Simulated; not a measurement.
# SnSiSe3, r2SCAN: a self-consistent calculation at fixed positions

Program: an electronic-structure code (development build), plane waves with its own PAW datasets. The cell is a known structure type with other elements put in, at an estimated volume. It was generated, and needn't be a real material.

## Input

Lengths are in Å, energies in eV and positions fractional. Keys for the starting density, mixing and convergence are left out.

```yaml
crystal:
  lattice:
    - [3.325295, 5.759579, 0.0]
    - [-3.325295, 5.759579, 0.0]
    - [0.0, 0.0, 6.706319]
  atoms:
    - { symbol: Sn, position: [0.3333, 0.3334, 0.4999] }
    - { symbol: Si, position: [0.0, 0.0, 0.3382] }
    - { symbol: Se, position: [0.0, 0.6601, 0.23403] }
    - { symbol: Se, position: [0.3399, 0.0, 0.23403] }
    - { symbol: Se, position: [0.6601, 0.3399, 0.23403] }
kpoints:
  mp_grid: { grid: [3, 3, 3], shift: [0.0, 0.0, 0.5] }
magnetization:
  spin_polarized: false
scf:
  occupations: { method: fermi_dirac }
  lower_state_search: "off"
hamiltonian:
  pseudopotentials: { kind: paw }
  xc: r2scan
basis:
  ecutwfc: 500
```

## Result

- Free energy: -23112.1201 eV per cell, -4622.4240 eV per atom (its zero depends on the PAW datasets)
- Energy extrapolated to zero smearing: -23112.1082 eV per cell
- Valence electrons: 66
- k-points at the start of the run: 14
- Spin: not polarised

Electrons near each atom are the smooth valence density's integral over a sphere (radii in Å: Sn 1.40, Si 1.40, Se 1.40). The spheres may overlap, only waves up to 11 Å⁻¹ are summed, and the values aren't ionic charges.

| Atom | Electrons |
|---|---|
| Sn 1 | 12.00 |
| Si 2 | 3.13 |
| Se 3 | 14.93 |
| Se 4 | 14.93 |
| Se 5 | 14.93 |

Long-wave Fourier components of the smooth valence density, as its integral over the cell times exp(-iG·r), in electrons:

| h k l | d, Å | Re | Im |
|---|---|---|---|
| 0 0 1 | 6.706 | -9.24 | -46.4 |
| 0 1 0 | 5.760 | -4.21 | -10.0 |
| 1 0 0 | 5.760 | -4.20 | -10.0 |
| 1 1 0 | 5.760 | -4.20 | 10.0 |
| 0 1 1 | 4.369 | 4.19 | 8.07 |
| 0 1 -1 | 4.369 | 4.11 | 9.75 |
| 1 0 1 | 4.369 | 4.18 | 8.08 |
| 1 0 -1 | 4.369 | 4.10 | 9.76 |
| 1 1 1 | 4.369 | 4.10 | -9.76 |
| 1 1 -1 | 4.369 | 4.18 | -8.08 |
| 0 0 2 | 3.353 | -26.0 | -5.54 |
| 1 -1 0 | 3.325 | -7.26 | -30.1 |
| 1 2 0 | 3.325 | -7.26 | -30.1 |
| 2 1 0 | 3.325 | -7.26 | 30.1 |

This state isn't known to be the ground state.
